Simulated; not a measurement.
# O4Bi2K2, PBE: a self-consistent calculation at fixed positions

Program: an electronic-structure code (development build), plane waves with its own PAW datasets. The cell is strained, with displaced atoms. It was generated, and needn't be a real material.

## Input

Lengths are in Å, energies in eV and positions fractional. Keys for the starting density, mixing and convergence are left out.

```yaml
crystal:
  lattice:
    - [4.041246, 4.04876, -0.021537]
    - [4.002643, -4.010509, 0.019534]
    - [3.513245, 0.042171, -5.038763]
  atoms:
    - { symbol: O, position: [0.55189, 0.884866, 0.737519] }
    - { symbol: O, position: [0.105279, 0.457911, 0.783654] }
    - { symbol: O, position: [0.463262, 0.100461, 0.262233] }
    - { symbol: O, position: [0.89074, 0.525314, 0.211986] }
    - { symbol: Bi, position: [0.153648, 0.851885, 0.7436] }
    - { symbol: Bi, position: [0.834179, 0.171255, 0.242405] }
    - { symbol: K, position: [0.60863, 0.380115, 0.759438] }
    - { symbol: K, position: [0.368063, 0.607304, 0.2467] }
kpoints:
  mp_grid: { grid: [4, 4, 4], shift: [0.0, 0.0, 0.5] }
magnetization:
  spin_polarized: false
scf:
  occupations: { method: gaussian, width: 0.0467 }
  lower_state_search: "off"
hamiltonian:
  pseudopotentials: { kind: paw }
  xc: pbe
basis:
  ecutwfc: 420
```

## Result

- Free energy: -30138.2566 eV per cell, -3767.2821 eV per atom (its zero depends on the PAW datasets)
- Energy extrapolated to zero smearing: -30138.2566 eV per cell
- Valence electrons: 72
- k-points at the start of the run: 32
- Spin: not polarised

Electrons near each atom are the smooth valence density's integral over a sphere (radii in Å: O 0.95, Bi 1.40, K 1.40). The spheres may overlap, only waves up to 11 Å⁻¹ are summed, and the values aren't ionic charges.

| Atom | Electrons |
|---|---|
| O 1 | 5.52 |
| O 2 | 5.58 |
| O 3 | 5.59 |
| O 4 | 5.67 |
| Bi 5 | 12.67 |
| Bi 6 | 12.98 |
| K 7 | 7.88 |
| K 8 | 7.88 |

Long-wave Fourier components of the smooth valence density, as the integral over the cell of the density times exp(-iG·r), in electrons:

| h k l | d, Å | Re | Im |
|---|---|---|---|
| 1 0 0 | 5.110 | 0.02 | 0.37 |
| 0 1 0 | 5.100 | -0.55 | -1.49 |
| 0 0 1 | 5.038 | 2.27 | 0.02 |
| 1 0 1 | 4.835 | 15.4 | 1.28 |
| 0 1 1 | 4.771 | -17.7 | 0.30 |
| 1 -1 0 | 4.029 | -19.7 | 0.01 |
| 1 1 1 | 4.002 | -0.69 | -0.46 |
| 1 1 0 | 3.299 | 10.4 | 0.10 |
| 1 -1 1 | 3.162 | 9.82 | 3.31 |
| 1 -1 -1 | 3.131 | -11.6 | -2.58 |
| 0 1 -1 | 2.991 | 7.50 | -1.82 |
| 1 1 2 | 2.991 | -12.5 | -1.07 |
| 1 0 -1 | 2.980 | -7.35 | 0.55 |
| 2 0 1 | 2.854 | 35.9 | 2.80 |

This state isn't known to be the ground state.
